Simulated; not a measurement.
# TlHgN3O6, a composed functional: a self-consistent calculation at fixed positions

Program: an electronic-structure code (development build), plane waves with its own PAW datasets. The cell is strained, with displaced atoms. It was generated, and needn't be a real material.

## Input

Lengths are in Å, energies in eV and positions fractional. Keys for the starting density, mixing and convergence are left out.

```yaml
crystal:
  lattice:
    - [5.391047, 0.033176, -0.080841]
    - [0.033176, 5.528361, 0.048989]
    - [-0.080841, 0.048989, 5.627823]
  atoms:
    - { symbol: Tl, position: [0.973525, 0.99787, 0.038328] }
    - { symbol: Hg, position: [0.459844, 0.499193, 0.513577] }
    - { symbol: "N", position: [0.021971, 0.509656, 0.5064] }
    - { symbol: "N", position: [0.483961, 0.986287, 0.506386] }
    - { symbol: "N", position: [0.520203, 0.520017, 0.990921] }
    - { symbol: O, position: [0.004377, 0.195475, 0.518079] }
    - { symbol: O, position: [0.015849, 0.784723, 0.482613] }
    - { symbol: O, position: [0.498125, 0.00456, 0.233509] }
    - { symbol: O, position: [0.465627, 0.988212, 0.776097] }
    - { symbol: O, position: [0.223306, 0.497975, 0.003221] }
    - { symbol: O, position: [0.767944, 0.505506, 0.979826] }
kpoints:
  mp_grid: { grid: [4, 3, 3], shift: [0.0, 0.0, 0.5] }
magnetization:
  spin_polarized: false
scf:
  occupations: { method: fermi_dirac }
  lower_state_search: "off"
hamiltonian:
  pseudopotentials: { kind: paw }
  xc: { exchange: { rpbe: 0.45, slater: 0.55 }, correlation: pbe }
basis:
  ecutwfc: 420
```

## Result

- Free energy: -29283.3757 eV per cell, -2662.1251 eV per atom (its zero depends on the PAW datasets)
- Energy extrapolated to zero smearing: -29283.1882 eV per cell
- Valence electrons: 84
- k-points at the start of the run: 19
- Spin: not polarised

Electrons near each atom are the smooth valence density's integral over a sphere (radii in Å: Tl 1.40, Hg 1.40, N 1.02, O 0.95). The spheres may overlap, only waves up to 11 Å⁻¹ are summed, and the values aren't ionic charges.

| Atom | Electrons |
|---|---|
| Tl 1 | 11.06 |
| Hg 2 | 18.39 |
| N 3 | 4.46 |
| N 4 | 4.57 |
| N 5 | 4.87 |
| O 6 | 5.25 |
| O 7 | 5.38 |
| O 8 | 5.36 |
| O 9 | 5.36 |
| O 10 | 5.30 |
| O 11 | 5.59 |

Long-wave Fourier components of the smooth valence density, as its integral over the cell times exp(-iG·r), in electrons:

| h k l | d, Å | Re | Im |
|---|---|---|---|
| 0 0 1 | 5.625 | -9.86 | 0.12 |
| 0 1 0 | 5.527 | -7.85 | 1.73 |
| 1 0 0 | 5.389 | -8.78 | -4.98 |
| 0 1 1 | 3.978 | 9.11 | -3.95 |
| 1 0 -1 | 3.950 | 8.42 | 10.0 |
| 0 1 -1 | 3.908 | 7.94 | 4.18 |
| 1 1 0 | 3.883 | 11.0 | 3.09 |
| 1 0 1 | 3.835 | 10.0 | 3.53 |
| 1 -1 0 | 3.835 | 10.5 | 4.15 |
| 1 -1 -1 | 3.219 | -0.39 | -1.63 |
| 1 1 -1 | 3.209 | -4.55 | -2.47 |
| 1 1 1 | 3.183 | 1.46 | -3.55 |
| 1 -1 1 | 3.120 | -0.24 | -2.66 |
| 0 0 2 | 2.813 | 33.9 | -3.82 |

This state isn't known to be the ground state.
